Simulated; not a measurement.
# Fe3Ni3SiMg2O4, r2SCAN: a self-consistent calculation at fixed positions

Program: an electronic-structure code (development build), plane waves with its own PAW datasets. The cell is a stack of two films. It was generated, and needn't be a real material.

## Input

Lengths are in Å, energies in eV and positions fractional. Keys for the starting density, mixing and convergence are left out.

```yaml
crystal:
  lattice:
    - [3.074067, 0.015154, -0.019969]
    - [0.017784, 3.654962, -0.00654]
    - [-0.084912, -0.023695, 12.732345]
  atoms:
    - { symbol: Fe, position: [0.659852, 0.337972, 0.121645] }
    - { symbol: Fe, position: [0.666481, 0.342907, 0.296083] }
    - { symbol: Fe, position: [0.670705, 0.336537, 0.468647] }
    - { symbol: Ni, position: [0.161399, 0.853917, 0.042836] }
    - { symbol: Ni, position: [0.14397, 0.846238, 0.208991] }
    - { symbol: Ni, position: [0.142346, 0.844138, 0.374184] }
    - { symbol: Si, position: [0.005941, 0.264534, 0.759777] }
    - { symbol: Mg, position: [0.499795, 0.775629, 0.878938] }
    - { symbol: Mg, position: [0.50393, 0.794796, 0.649892] }
    - { symbol: O, position: [0.494638, 0.293963, 0.767847] }
    - { symbol: O, position: [0.017422, 0.782808, 0.757349] }
    - { symbol: O, position: [0.984127, 0.268433, 0.606256] }
    - { symbol: O, position: [0.012414, 0.280214, 0.923416] }
kpoints:
  mp_grid: { grid: [6, 5, 2], shift: [0.0, 0.0, 0.0] }
magnetization:
  spin_polarized: false
scf:
  occupations: { method: cold, width: 0.2831 }
  lower_state_search: "off"
hamiltonian:
  pseudopotentials: { kind: paw }
  xc: r2scan
basis:
  ecutwfc: 500
```

## Result

- Free energy: -37753.8248 eV per cell, -2904.1404 eV per atom (its zero depends on the PAW datasets)
- Energy extrapolated to zero smearing: -37753.8496 eV per cell
- Valence electrons: 150
- k-points at the start of the run: 32
- Spin: not polarised

Electrons near each atom are the smooth valence density's integral over a sphere (radii in Å: Fe 1.40, Ni 1.38, Si 1.40, Mg 1.40, O 0.95). The spheres may overlap, only waves up to 11 Å⁻¹ are summed, and the values aren't ionic charges.

| Atom | Electrons |
|---|---|
| Fe 1 | 15.63 |
| Fe 2 | 15.93 |
| Fe 3 | 15.65 |
| Ni 4 | 17.81 |
| Ni 5 | 18.08 |
| Ni 6 | 17.78 |
| Si 7 | 7.46 |
| Mg 8 | 9.25 |
| Mg 9 | 9.29 |
| O 10 | 6.26 |
| O 11 | 6.02 |
| O 12 | 5.72 |
| O 13 | 5.63 |

Long-wave Fourier components of the smooth valence density, as its integral over the cell times exp(-iG·r), in electrons:

| h k l | d, Å | Re | Im |
|---|---|---|---|
| 0 0 1 | 12.732 | 3.68 | -27.0 |
| 0 0 2 | 6.366 | -10.0 | 0.65 |
| 0 0 3 | 4.244 | 3.78 | -13.1 |
| 0 1 0 | 3.655 | 6.92 | 7.84 |
| 0 1 -1 | 3.516 | 8.04 | 14.3 |
| 0 1 1 | 3.510 | 7.21 | 9.19 |
| 0 0 4 | 3.183 | -8.00 | 0.23 |
| 0 1 -2 | 3.174 | 0.51 | -5.03 |
| 0 1 2 | 3.165 | -2.41 | -7.85 |
| 1 0 0 | 3.074 | 2.54 | -3.74 |
| 1 0 -1 | 2.997 | 7.22 | -2.87 |
| 1 0 1 | 2.979 | 2.42 | -23.0 |
| 1 0 -2 | 2.782 | 1.93 | 1.30 |
| 0 1 -3 | 2.774 | 8.97 | 16.3 |

This state isn't known to be the ground state.
